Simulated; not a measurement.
# Cu, r2SCAN: a self-consistent calculation at fixed positions

Program: an electronic-structure code (development build), plane waves with its own PAW datasets. The cell is a known structure type with other elements put in, at an estimated volume. It was generated, and needn't be a real material.

## Input

Lengths are in Å, energies in eV and positions fractional. Keys for the starting density, mixing and convergence are left out.

```yaml
crystal:
  lattice:
    - [0.0, 1.88835, 1.88835]
    - [1.88835, 0.0, 1.88835]
    - [1.88835, 1.88835, 0.0]
  atoms:
    - { symbol: Cu, position: [0.0, 0.0, 0.0] }
kpoints:
  mp_grid: { grid: [8, 8, 8], shift: [0.0, 0.0, 0.0] }
magnetization:
  spin_polarized: false
scf:
  occupations: { method: fermi_dirac, width: 0.0586 }
  lower_state_search: "off"
hamiltonian:
  pseudopotentials: { kind: paw }
  xc: r2scan
basis:
  ecutwfc: 500
```

## Result

- Free energy: -6631.0836 eV per cell, -6631.0836 eV per atom (its zero depends on the PAW datasets)
- Energy extrapolated to zero smearing: -6631.0809 eV per cell
- Valence electrons: 19
- k-points at the start of the run: 29
- Spin: not polarised

Electrons near each atom are the smooth valence density's integral over a sphere (radii in Å: Cu 1.40). The spheres may overlap, only waves up to 11 Å⁻¹ are summed, and the values aren't ionic charges.

| Atom | Electrons |
|---|---|
| Cu 1 | 18.53 |

Long-wave Fourier components of the smooth valence density, as its integral over the cell times exp(-iG·r), in electrons:

| h k l | d, Å | Re | Im |
|---|---|---|---|
| 0 1 0 | 2.180 | 12.1 | 0.00 |
| 1 0 0 | 2.180 | 12.1 | 0.00 |
| 1 1 1 | 2.180 | 12.1 | 0.00 |
| 0 0 1 | 2.180 | 12.1 | 0.00 |
| 0 1 1 | 1.888 | 10.9 | 0.00 |
| 1 0 1 | 1.888 | 10.9 | 0.00 |
| 1 1 0 | 1.888 | 10.9 | 0.00 |
| 1 1 2 | 1.335 | 7.43 | 0.00 |
| 1 2 1 | 1.335 | 7.43 | 0.00 |
| 1 -1 0 | 1.335 | 7.43 | 0.00 |
| 2 1 1 | 1.335 | 7.43 | 0.00 |
| 0 1 -1 | 1.335 | 7.43 | 0.00 |
| 1 0 -1 | 1.335 | 7.43 | 0.00 |
| 1 2 2 | 1.139 | 5.71 | 0.00 |

This state isn't known to be the ground state.
